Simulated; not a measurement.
# Ca2F12Ti2, PBE +U: a self-consistent calculation at fixed positions

Program: an electronic-structure code (development build), plane waves with its own PAW datasets. The cell matches entry 1533036 of the Crystallography Open Database, at 1.040 times its volume per atom.

## Input

Lengths are in Å, energies in eV and positions fractional. Keys for the starting density, mixing and convergence are left out.

```yaml
crystal:
  lattice:
    - [5.84678517, 3.37563448, 9.54775661]
    - [-2.92339258, 1.68781724, 4.77387831]
    - [0.0, -3.37564461, 4.77387831]
  atoms:
    - { symbol: Ca, position: [0.25, 0.5, 0.5] }
    - { symbol: Ca, position: [0.75, 0.5, 0.5] }
    - { symbol: F, position: [0.117, 0.724, 0.234] }
    - { symbol: F, position: [0.617, 0.724, 0.234] }
    - { symbol: F, position: [0.117, 0.234, 0.724] }
    - { symbol: F, position: [0.617, 0.234, 0.724] }
    - { symbol: F, position: [0.362, 0.234, 0.234] }
    - { symbol: F, position: [0.862, 0.234, 0.234] }
    - { symbol: F, position: [0.383, 0.276, 0.766] }
    - { symbol: F, position: [0.883, 0.276, 0.766] }
    - { symbol: F, position: [0.138, 0.766, 0.766] }
    - { symbol: F, position: [0.638, 0.766, 0.766] }
    - { symbol: F, position: [0.383, 0.766, 0.276] }
    - { symbol: F, position: [0.883, 0.766, 0.276] }
    - { symbol: Ti, position: [0.0, 0.0, 0.0] }
    - { symbol: Ti, position: [0.5, 0.0, 0.0] }
kpoints:
  mp_grid: { grid: [2, 4, 4], shift: [0.0, 0.0, 0.0] }
magnetization:
  spin_polarized: false
scf:
  occupations: { method: fermi_dirac, width: 0.0115 }
hamiltonian:
  pseudopotentials: { kind: paw }
  xc: pbe
  hubbard:
    projectors: all-electron-ortho-atomic
    sites: [{ species: Ti, l: d, u_eff: 3.84 }]
basis:
  ecutwfc: 420
```

## Result

- Free energy: -18350.6659 eV per cell, -1146.9166 eV per atom (its zero depends on the PAW datasets)
- Energy extrapolated to zero smearing: -18350.6659 eV per cell
- Valence electrons: 128
- k-points at the start of the run: 14
- Spin: not polarised

Electrons near each atom are the smooth valence density's integral over a sphere (radii in Å: Ca 1.40, F 0.96, Ti 1.40). The spheres may overlap, only waves up to 11 Å⁻¹ are summed, and the values aren't ionic charges.

| Atom | Electrons |
|---|---|
| Ca 1 | 8.65 |
| Ca 2 | 8.65 |
| F 3 | 6.72 |
| F 4 | 6.72 |
| F 5 | 6.72 |
| F 6 | 6.72 |
| F 7 | 6.72 |
| F 8 | 6.72 |
| F 9 | 6.72 |
| F 10 | 6.72 |
| F 11 | 6.72 |
| F 12 | 6.72 |
| F 13 | 6.72 |
| F 14 | 6.72 |
| Ti 15 | 11.46 |
| Ti 16 | 11.46 |

Eigenvalues of the Hubbard occupation matrices (for one spin):

- Ti 15 3d: 0.13 0.14 0.14 0.26 0.26
- Ti 16 3d: 0.13 0.14 0.14 0.26 0.26

Long-wave Fourier components of the smooth valence density, as the integral over the cell of the density times exp(-iG·r), in electrons:

| h k l | d, Å | Re | Im |
|---|---|---|---|
| 2 0 0 | 4.774 | 4.12 | 0.00 |
| 0 0 1 | 4.774 | 4.12 | 0.00 |
| 0 1 0 | 4.774 | 4.12 | 0.00 |
| 2 1 1 | 4.774 | 31.0 | 0.00 |
| 0 1 1 | 4.134 | 54.5 | 0.00 |
| 2 0 1 | 4.134 | 54.5 | 0.00 |
| 2 1 0 | 4.134 | 54.5 | 0.00 |
| 2 -1 0 | 2.923 | 2.98 | 0.00 |
| 2 0 -1 | 2.923 | 2.98 | 0.00 |
| 2 1 2 | 2.923 | 4.74 | 0.00 |
| 2 2 1 | 2.923 | 4.74 | 0.00 |
| 0 1 -1 | 2.923 | 2.98 | 0.00 |
| 4 1 1 | 2.923 | 4.74 | 0.00 |
| 2 -1 -1 | 2.493 | -4.72 | 0.00 |

This state isn't known to be the ground state.
